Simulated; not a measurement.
# P2K6, a composed functional: a self-consistent calculation at fixed positions

Program: an electronic-structure code (development build), plane waves with its own PAW datasets. The cell matches entry 1537335 of the Crystallography Open Database, at 1.036 times its volume per atom.

## Input

Lengths are in Å, energies in eV and positions fractional. Keys for the starting density, mixing and convergence are left out.

```yaml
crystal:
  lattice:
    - [5.75891801, 0.0, 0.0]
    - [-2.879459, 4.98736871, 0.0]
    - [0.0, 0.0, 10.16993955]
  atoms:
    - { symbol: P, position: [0.3333, 0.6667, 0.25] }
    - { symbol: P, position: [0.6666, 0.3333, 0.75] }
    - { symbol: K, position: [0.3333, 0.6667, 0.5833] }
    - { symbol: K, position: [0.6666, 0.3333, 0.0833] }
    - { symbol: K, position: [0.3333, 0.6667, 0.9167] }
    - { symbol: K, position: [0.6667, 0.3334, 0.4167] }
    - { symbol: K, position: [0.0, 0.0, 0.25] }
    - { symbol: K, position: [0.0, 0.0, 0.75] }
kpoints:
  mp_grid: { grid: [4, 4, 2], shift: [0.0, 0.0, 0.0] }
magnetization:
  spin_polarized: false
scf:
  occupations: { method: fermi_dirac }
  lower_state_search: "off"
hamiltonian:
  pseudopotentials: { kind: paw }
  xc:
    exchange: { pbe: { weight: 1.0, kappa: 1.133, mu: 0.172 } }
    correlation: pbe
basis:
  ecutwfc: 420
```

## Result

- Free energy: -10662.5772 eV per cell, -1332.8222 eV per atom (its zero depends on the PAW datasets)
- Energy extrapolated to zero smearing: -10662.5620 eV per cell
- Valence electrons: 64
- k-points at the start of the run: 20
- Spin: not polarised

Electrons near each atom are the smooth valence density's integral over a sphere (radii in Å: P 1.39, K 1.40). The spheres may overlap, only waves up to 11 Å⁻¹ are summed, and the values aren't ionic charges.

| Atom | Electrons |
|---|---|
| P 1 | 4.18 |
| P 2 | 4.18 |
| K 3 | 7.84 |
| K 4 | 7.84 |
| K 5 | 7.84 |
| K 6 | 7.84 |
| K 7 | 7.86 |
| K 8 | 7.86 |

Long-wave Fourier components of the smooth valence density, as its integral over the cell times exp(-iG·r), in electrons:

| h k l | d, Å | Re | Im |
|---|---|---|---|
| 0 0 2 | 5.085 | -8.00 | 0.00 |
| 1 0 0 | 4.987 | -3.94 | 0.00 |
| 1 -1 0 | 4.987 | -3.94 | -0.01 |
| 0 1 0 | 4.987 | -3.94 | 0.00 |
| 1 0 1 | 4.478 | 5.37 | 0.00 |
| 1 0 -1 | 4.478 | -5.38 | 0.00 |
| 1 -1 1 | 4.478 | -5.37 | 0.00 |
| 1 -1 -1 | 4.478 | 5.37 | 0.00 |
| 0 1 1 | 4.478 | -5.37 | 0.00 |
| 0 1 -1 | 4.478 | 5.38 | 0.00 |
| 1 0 2 | 3.561 | -14.9 | 0.00 |
| 1 0 -2 | 3.561 | -14.9 | 0.00 |
| 1 -1 2 | 3.561 | -14.9 | 0.00 |
| 1 -1 -2 | 3.561 | -14.9 | 0.00 |

This state isn't known to be the ground state.
